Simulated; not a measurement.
# OH3N, PBE: a self-consistent calculation at fixed positions

Program: an electronic-structure code (development build), plane waves with its own PAW datasets. The cell is a known structure type with other elements put in, then strained and with its atoms displaced. It was generated, and needn't be a real material.

## Input

Lengths are in Å, energies in eV and positions fractional. Keys for the starting density, mixing and convergence are left out.

```yaml
crystal:
  lattice:
    - [3.202611, 0.004173, -0.006811]
    - [0.004173, 3.200655, -0.024938]
    - [-0.006811, -0.024938, 3.17949]
  atoms:
    - { symbol: O, position: [0.033482, 0.993671, 0.974883] }
    - { symbol: H, position: [0.058441, 0.528071, 0.475089] }
    - { symbol: H, position: [0.54865, 0.021479, 0.512995] }
    - { symbol: H, position: [0.50715, 0.491118, 0.981552] }
    - { symbol: "N", position: [0.487382, 0.535505, 0.483375] }
kpoints:
  mp_grid: { grid: [6, 6, 6], shift: [0.0, 0.0, 0.0] }
magnetization:
  spin_polarized: false
scf:
  occupations: { method: tetrahedron }
  lower_state_search: "off"
hamiltonian:
  pseudopotentials: { kind: paw }
  xc: pbe
basis:
  ecutwfc: 420
```

## Result

- Free energy: -990.1919 eV per cell, -198.0384 eV per atom (its zero depends on the PAW datasets)
- Valence electrons: 14
- k-points at the start of the run: 112
- Spin: not polarised

Electrons near each atom are the smooth valence density's integral over a sphere (radii in Å: O 0.95, H 0.66, N 1.02). The spheres may overlap, only waves up to 11 Å⁻¹ are summed, and the values aren't ionic charges.

| Atom | Electrons |
|---|---|
| O 1 | 5.23 |
| H 2 | 0.52 |
| H 3 | 0.44 |
| H 4 | 0.44 |
| N 5 | 4.54 |

Long-wave Fourier components of the smooth valence density, as its integral over the cell times exp(-iG·r), in electrons:

| h k l | d, Å | Re | Im |
|---|---|---|---|
| 1 0 0 | 3.203 | 0.45 | -1.25 |
| 0 1 0 | 3.200 | 0.60 | 0.94 |
| 0 0 1 | 3.179 | 0.50 | 0.37 |
| 0 1 -1 | 2.273 | 5.29 | -1.26 |
| 1 1 0 | 2.267 | 5.40 | -0.55 |
| 1 0 -1 | 2.261 | 5.22 | -1.08 |
| 1 -1 0 | 2.261 | 5.21 | 0.01 |
| 1 0 1 | 2.252 | 5.30 | 0.21 |
| 0 1 1 | 2.238 | 5.32 | 0.38 |
| 1 1 -1 | 1.858 | 1.46 | -0.72 |
| 1 -1 1 | 1.849 | 1.75 | -1.00 |
| 1 -1 -1 | 1.835 | 1.42 | -1.54 |
| 1 1 1 | 1.833 | 1.55 | -0.18 |
| 2 0 0 | 1.601 | 3.40 | -0.98 |

This state isn't known to be the ground state.
